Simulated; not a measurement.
# Nd2Ir2GeC, PBE: a self-consistent calculation at fixed positions

Program: an electronic-structure code (development build), plane waves with its own PAW datasets. The cell is a known structure type with other elements put in, then strained and with its atoms displaced. It was generated, and needn't be a real material.

## Input

Lengths are in Å, energies in eV and positions fractional. Keys for the starting density, mixing and convergence are left out.

```yaml
crystal:
  lattice:
    - [-1.883425, 3.209672, 4.389422]
    - [4.132811, 0.082372, 0.114086]
    - [2.005741, 3.210967, -4.33305]
  atoms:
    - { symbol: Nd, position: [0.188147, 0.688831, 0.817875] }
    - { symbol: Nd, position: [0.80249, 0.308836, 0.184166] }
    - { symbol: Ir, position: [0.287109, 0.982411, 0.302145] }
    - { symbol: Ir, position: [0.717089, 0.981003, 0.723997] }
    - { symbol: Ge, position: [0.489309, 0.495953, 0.500138] }
    - { symbol: C, position: [0.010311, 0.022465, 0.996964] }
kpoints:
  mp_grid: { grid: [4, 5, 4], shift: [0.5, 0.0, 0.0] }
magnetization:
  spin_polarized: false
scf:
  occupations: { method: fermi_dirac }
  lower_state_search: "off"
hamiltonian:
  pseudopotentials: { kind: paw }
  xc: pbe
basis:
  ecutwfc: 420
```

## Result

- Free energy: -43078.6855 eV per cell, -7179.7809 eV per atom (its zero depends on the PAW datasets)
- Energy extrapolated to zero smearing: -43078.1008 eV per cell
- Valence electrons: 80
- k-points at the start of the run: 40
- Spin: not polarised

Electrons near each atom are the smooth valence density's integral over a sphere (radii in Å: Nd 1.40, Ir 1.40, Ge 1.40, C 1.06). The spheres may overlap, only waves up to 11 Å⁻¹ are summed, and the values aren't ionic charges.

| Atom | Electrons |
|---|---|
| Nd 1 | 11.59 |
| Nd 2 | 11.55 |
| Ir 3 | 16.43 |
| Ir 4 | 16.43 |
| Ge 5 | 13.35 |
| C 6 | 4.23 |

Long-wave Fourier components of the smooth valence density, as its integral over the cell times exp(-iG·r), in electrons:

| h k l | d, Å | Re | Im |
|---|---|---|---|
| 1 0 0 | 5.231 | -7.51 | -0.74 |
| 0 0 1 | 5.150 | -7.02 | 0.59 |
| 1 0 -1 | 4.413 | 27.4 | 1.86 |
| 0 1 0 | 3.818 | 9.78 | 2.08 |
| 1 -1 -1 | 3.662 | 9.19 | -1.56 |
| 0 1 1 | 3.532 | -8.18 | -0.28 |
| 1 -1 0 | 3.412 | -6.94 | 0.91 |
| 1 0 1 | 3.208 | 7.76 | 2.72 |
| 1 1 0 | 2.836 | 16.4 | 0.32 |
| 0 1 -1 | 2.748 | 15.2 | -0.82 |
| 2 0 -1 | 2.691 | -20.5 | -2.36 |
| 1 -1 -2 | 2.686 | 14.0 | 0.57 |
| 1 0 -2 | 2.658 | -21.8 | -1.95 |
| 2 -1 -1 | 2.653 | 15.7 | 1.60 |

This state isn't known to be the ground state.
